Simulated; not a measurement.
# IrCe2In8, a composed functional: a self-consistent calculation at fixed positions

Program: an electronic-structure code (development build), plane waves with its own PAW datasets. The cell is a slab in vacuum. It was generated, and needn't be a real material.

## Input

Lengths are in Å, energies in eV and positions fractional. Keys for the starting density, mixing and convergence are left out.

```yaml
crystal:
  lattice:
    - [4.798606, 0.0, 0.0]
    - [-0.014385, 4.499965, 0.0]
    - [0.0, 0.0, 19.755003]
  atoms:
    - { symbol: Ir, position: [0.026562, 0.027937, 0.350795] }
    - { symbol: Ce, position: [0.003851, 0.045712, 0.535538] }
    - { symbol: Ce, position: [0.04588, 0.017111, 0.170239] }
    - { symbol: In, position: [0.485889, 0.003881, 0.060694] }
    - { symbol: In, position: [0.008577, 0.541321, 0.057226] }
    - { symbol: In, position: [0.025471, 0.498639, 0.43783] }
    - { symbol: In, position: [0.529862, 0.960574, 0.427323] }
    - { symbol: In, position: [0.031238, 0.542979, 0.294203] }
    - { symbol: In, position: [0.448403, 0.035801, 0.288705] }
    - { symbol: In, position: [0.50892, 0.555679, 0.539859] }
    - { symbol: In, position: [0.470047, 0.502666, 0.177784] }
kpoints:
  mp_grid: { grid: [4, 4, 1], shift: [0.5, 0.0, 0.0] }
magnetization:
  spin_polarized: false
scf:
  occupations: { method: fermi_dirac, width: 0.0143 }
  lower_state_search: standard
hamiltonian:
  pseudopotentials: { kind: paw }
  xc: { exchange: r2scan, correlation: pbe }
basis:
  ecutwfc: 500
```

## Result

- Free energy: -70016.1902 eV per cell, -6365.1082 eV per atom (its zero depends on the PAW datasets)
- Energy extrapolated to zero smearing: -70016.1841 eV per cell
- Valence electrons: 145
- k-points at the start of the run: 8
- Spin: not polarised

Electrons near each atom are the smooth valence density's integral over a sphere (radii in Å: Ir 1.40, Ce 1.40, In 1.40). The spheres may overlap, only waves up to 11 Å⁻¹ are summed, and the values aren't ionic charges.

| Atom | Electrons |
|---|---|
| Ir 1 | 16.30 |
| Ce 2 | 9.37 |
| Ce 3 | 9.41 |
| In 4 | 11.39 |
| In 5 | 11.37 |
| In 6 | 11.66 |
| In 7 | 11.56 |
| In 8 | 11.76 |
| In 9 | 11.76 |
| In 10 | 11.53 |
| In 11 | 11.54 |

Long-wave Fourier components of the smooth valence density, as its integral over the cell times exp(-iG·r), in electrons:

| h k l | d, Å | Re | Im |
|---|---|---|---|
| 0 0 1 | 19.755 | -28.5 | -74.1 |
| 0 0 2 | 9.877 | 15.3 | 0.10 |
| 0 0 3 | 6.585 | -2.96 | -14.1 |
| 0 0 4 | 4.939 | 3.29 | -23.6 |
| 1 0 0 | 4.799 | 9.09 | -12.5 |
| 1 0 1 | 4.663 | -18.0 | -10.0 |
| 1 0 -1 | 4.663 | 3.91 | 7.72 |
| 0 1 0 | 4.500 | 8.66 | 3.40 |
| 0 1 1 | 4.388 | -5.82 | -10.3 |
| 0 1 -1 | 4.388 | -4.55 | 9.66 |
| 1 0 2 | 4.316 | -2.18 | 22.7 |
| 1 0 -2 | 4.316 | -2.60 | -9.49 |
| 0 1 2 | 4.095 | -3.23 | 19.7 |
| 0 1 -2 | 4.095 | -6.79 | -10.2 |

This state isn't known to be the ground state.
